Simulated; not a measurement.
# MgS, r2SCAN: a self-consistent calculation at fixed positions

Program: an electronic-structure code (development build), plane waves with its own PAW datasets. The cell is a known structure type with other elements put in, at an estimated volume. It was generated, and needn't be a real material.

## Input

Lengths are in Å, energies in eV and positions fractional. Keys for the starting density, mixing and convergence are left out.

```yaml
crystal:
  lattice:
    - [0.0, 2.640561, 2.640561]
    - [2.640561, 0.0, 2.640561]
    - [2.640561, 2.640561, 0.0]
  atoms:
    - { symbol: Mg, position: [0.0, 0.0, 0.0] }
    - { symbol: S, position: [0.5, 0.5, 0.5] }
kpoints:
  mp_grid: { grid: [6, 6, 6], shift: [0.0, 0.0, 0.0] }
magnetization:
  spin_polarized: false
scf:
  occupations: { method: gaussian, width: 0.231 }
  lower_state_search: "off"
hamiltonian:
  pseudopotentials: { kind: paw }
  xc: r2scan
basis:
  ecutwfc: 500
```

## Result

- Free energy: -2835.5572 eV per cell, -1417.7786 eV per atom (its zero depends on the PAW datasets)
- Energy extrapolated to zero smearing: -2835.5572 eV per cell
- Valence electrons: 16
- k-points at the start of the run: 16
- Spin: not polarised

Electrons near each atom are the smooth valence density's integral over a sphere (radii in Å: Mg 1.40, S 1.32). The spheres may overlap, only waves up to 11 Å⁻¹ are summed, and the values aren't ionic charges.

| Atom | Electrons |
|---|---|
| Mg 1 | 8.89 |
| S 2 | 5.47 |

Long-wave Fourier components of the smooth valence density, as its integral over the cell times exp(-iG·r), in electrons:

| h k l | d, Å | Re | Im |
|---|---|---|---|
| 0 0 1 | 3.049 | 4.30 | 0.00 |
| 0 1 0 | 3.049 | 4.30 | 0.00 |
| 1 0 0 | 3.049 | 4.30 | 0.00 |
| 1 1 1 | 3.049 | 4.30 | 0.00 |
| 0 1 1 | 2.641 | 8.72 | 0.00 |
| 1 0 1 | 2.641 | 8.72 | 0.00 |
| 1 1 0 | 2.641 | 8.72 | 0.00 |
| 0 1 -1 | 1.867 | 6.02 | 0.00 |
| 1 0 -1 | 1.867 | 6.02 | 0.00 |
| 1 1 2 | 1.867 | 6.02 | 0.00 |
| 1 -1 0 | 1.867 | 6.02 | 0.00 |
| 1 2 1 | 1.867 | 6.02 | 0.00 |
| 2 1 1 | 1.867 | 6.02 | 0.00 |
| 0 1 2 | 1.592 | 4.84 | 0.00 |

This state isn't known to be the ground state.
